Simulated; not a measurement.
# B4Na4Eu2, a composed functional: a self-consistent calculation at fixed positions

Program: an electronic-structure code (development build), plane waves with its own PAW datasets. The cell is a known structure type with other elements put in, then strained and with its atoms displaced. It was generated, and needn't be a real material.

## Input

Lengths are in Å, energies in eV and positions fractional. Keys for the starting density, mixing and convergence are left out.

```yaml
crystal:
  lattice:
    - [-0.003924, 4.990825, 3.226713]
    - [0.002085, -4.989231, 3.224236]
    - [5.69475, -0.004229, -3.227106]
  atoms:
    - { symbol: B, position: [0.693367, 0.80285, 0.246877] }
    - { symbol: B, position: [0.050823, 0.453802, 0.259733] }
    - { symbol: B, position: [0.303293, 0.210779, 0.753482] }
    - { symbol: B, position: [0.941826, 0.552124, 0.747478] }
    - { symbol: Na, position: [0.746508, 0.497152, 0.998859] }
    - { symbol: Na, position: [0.001618, 0.756671, 0.509504] }
    - { symbol: Na, position: [0.24412, 0.485142, 0.006878] }
    - { symbol: Na, position: [0.991848, 0.244274, 0.49528] }
    - { symbol: Eu, position: [0.373988, 0.124913, 0.258511] }
    - { symbol: Eu, position: [0.625042, 0.878209, 0.744368] }
kpoints:
  mp_grid: { grid: [4, 4, 3], shift: [0.0, 0.5, 0.0] }
magnetization:
  spin_polarized: false
scf:
  occupations: { method: fermi_dirac }
  lower_state_search: "off"
hamiltonian:
  pseudopotentials: { kind: paw }
  xc: { exchange: { slater: 0.27, b88: 0.73 }, correlation: pbe }
basis:
  ecutwfc: 420
```

## Result

- Free energy: -23930.5221 eV per cell, -2393.0522 eV per atom (its zero depends on the PAW datasets)
- Energy extrapolated to zero smearing: -23929.5756 eV per cell
- Valence electrons: 82
- k-points at the start of the run: 24
- Spin: not polarised

Electrons near each atom are the smooth valence density's integral over a sphere (radii in Å: B 1.15, Na 1.40, Eu 1.40). The spheres may overlap, only waves up to 11 Å⁻¹ are summed, and the values aren't ionic charges.

| Atom | Electrons |
|---|---|
| B 1 | 2.29 |
| B 2 | 2.30 |
| B 3 | 2.31 |
| B 4 | 2.29 |
| Na 5 | 8.87 |
| Na 6 | 8.87 |
| Na 7 | 8.87 |
| Na 8 | 8.89 |
| Eu 9 | 14.62 |
| Eu 10 | 14.62 |

Long-wave Fourier components of the smooth valence density, as its integral over the cell times exp(-iG·r), in electrons:

| h k l | d, Å | Re | Im |
|---|---|---|---|
| 0 0 1 | 5.694 | -1.33 | -0.03 |
| 1 -1 0 | 4.990 | 0.46 | 0.03 |
| 1 0 -1 | 4.895 | 1.43 | -0.28 |
| 0 1 0 | 4.892 | 0.78 | -1.03 |
| 0 1 -1 | 4.891 | -0.68 | -0.97 |
| 1 0 0 | 4.891 | -0.08 | 0.35 |
| 1 -1 -1 | 3.755 | 17.8 | 0.20 |
| 1 -1 1 | 3.751 | -16.8 | 0.06 |
| 1 1 -1 | 3.225 | 0.01 | -0.12 |
| 1 0 -2 | 3.111 | 24.9 | 0.83 |
| 0 1 1 | 3.109 | -27.0 | -0.30 |
| 0 1 -2 | 3.108 | -27.6 | -1.26 |
| 1 0 1 | 3.107 | -25.4 | 0.02 |
| 2 -1 -1 | 2.863 | -3.09 | -0.30 |

This state isn't known to be the ground state.
